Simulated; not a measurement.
# Cl10Li2Tm3Nd, a composed functional: a self-consistent calculation at fixed positions

Program: an electronic-structure code (development build), plane waves with its own PAW datasets. The cell is a crystal's, with a point defect. It was generated, and needn't be a real material.

## Input

Lengths are in Å, energies in eV and positions fractional. Keys for the starting density, mixing and convergence are left out.

```yaml
crystal:
  lattice:
    - [-0.106698, 6.743792, 0.043713]
    - [8.040987, -3.497243, -0.060076]
    - [0.756834, -0.059126, -7.220174]
  atoms:
    - { symbol: Cl, position: [0.294977, 0.449428, 0.678953] }
    - { symbol: Cl, position: [0.804449, 0.506071, 0.815507] }
    - { symbol: Cl, position: [0.700431, 0.591768, 0.319253] }
    - { symbol: Cl, position: [0.157304, 0.421057, 0.170222] }
    - { symbol: Cl, position: [0.582758, 0.783406, 0.972142] }
    - { symbol: Cl, position: [0.692514, 0.142651, 0.614977] }
    - { symbol: Cl, position: [0.474628, 0.218448, 0.113982] }
    - { symbol: Cl, position: [0.356768, 0.88098, 0.460831] }
    - { symbol: Cl, position: [0.091346, 0.026839, 0.725834] }
    - { symbol: Cl, position: [0.896351, 0.963495, 0.314876] }
    - { symbol: Li, position: [0.47835, 0.463079, 0.989172] }
    - { symbol: Li, position: [0.001549, 0.490295, 0.482382] }
    - { symbol: Tm, position: [0.628374, 0.766065, 0.556246] }
    - { symbol: Tm, position: [0.939241, 0.246099, 0.950297] }
    - { symbol: Tm, position: [0.337942, 0.214113, 0.461258] }
    - { symbol: Nd, position: [0.118931, 0.77678, 0.074543] }
kpoints:
  mp_grid: { grid: [3, 3, 3], shift: [0.0, 0.0, 0.5] }
magnetization:
  spin_polarized: false
scf:
  occupations: { method: fermi_dirac, width: 0.1344 }
  lower_state_search: "off"
hamiltonian:
  pseudopotentials: { kind: paw }
  xc: { exchange: { pbe: 0.23, b88: 0.77 }, correlation: lda }
total_charge: -2
basis:
  ecutwfc: 420
```

## Result

- Free energy: -57905.8870 eV per cell, -3619.1179 eV per atom (its zero depends on the PAW datasets)
- Energy extrapolated to zero smearing: -57904.7691 eV per cell
- Valence electrons: 161
- k-points at the start of the run: 14
- Spin: not polarised

Electrons near each atom are the smooth valence density's integral over a sphere (radii in Å: Cl 1.28, Li 1.40, Tm 1.40, Nd 1.40). The spheres may overlap, only waves up to 11 Å⁻¹ are summed, and the values aren't ionic charges.

| Atom | Electrons |
|---|---|
| Cl 1 | 6.36 |
| Cl 2 | 6.32 |
| Cl 3 | 6.36 |
| Cl 4 | 6.42 |
| Cl 5 | 6.30 |
| Cl 6 | 6.32 |
| Cl 7 | 6.34 |
| Cl 8 | 6.38 |
| Cl 9 | 6.37 |
| Cl 10 | 6.38 |
| Li 11 | 2.96 |
| Li 12 | 2.44 |
| Tm 13 | 21.15 |
| Tm 14 | 21.11 |
| Tm 15 | 21.06 |
| Nd 16 | 11.67 |

Long-wave Fourier components of the smooth valence density, as its integral over the cell times exp(-iG·r), in electrons:

| h k l | d, Å | Re | Im |
|---|---|---|---|
| 0 1 0 | 7.937 | 4.75 | -11.2 |
| 0 0 1 | 7.216 | -12.8 | 3.42 |
| 1 -1 0 | 6.273 | 21.3 | 13.1 |
| 1 0 0 | 6.139 | -3.09 | 0.94 |
| 0 1 1 | 5.654 | -9.79 | -12.1 |
| 0 1 -1 | 5.072 | -14.7 | -10.1 |
| 1 -1 -1 | 4.868 | -11.1 | 10.4 |
| 1 0 1 | 4.747 | 25.7 | 6.31 |
| 1 -1 1 | 4.610 | -44.4 | 7.17 |
| 1 0 -1 | 4.607 | 50.8 | 3.18 |
| 1 -2 0 | 4.224 | 6.83 | -6.57 |
| 1 1 0 | 4.103 | -20.5 | -17.5 |
| 0 2 0 | 3.969 | -44.2 | 1.69 |
| 1 -2 -1 | 3.806 | -48.0 | -2.24 |

This state isn't known to be the ground state.
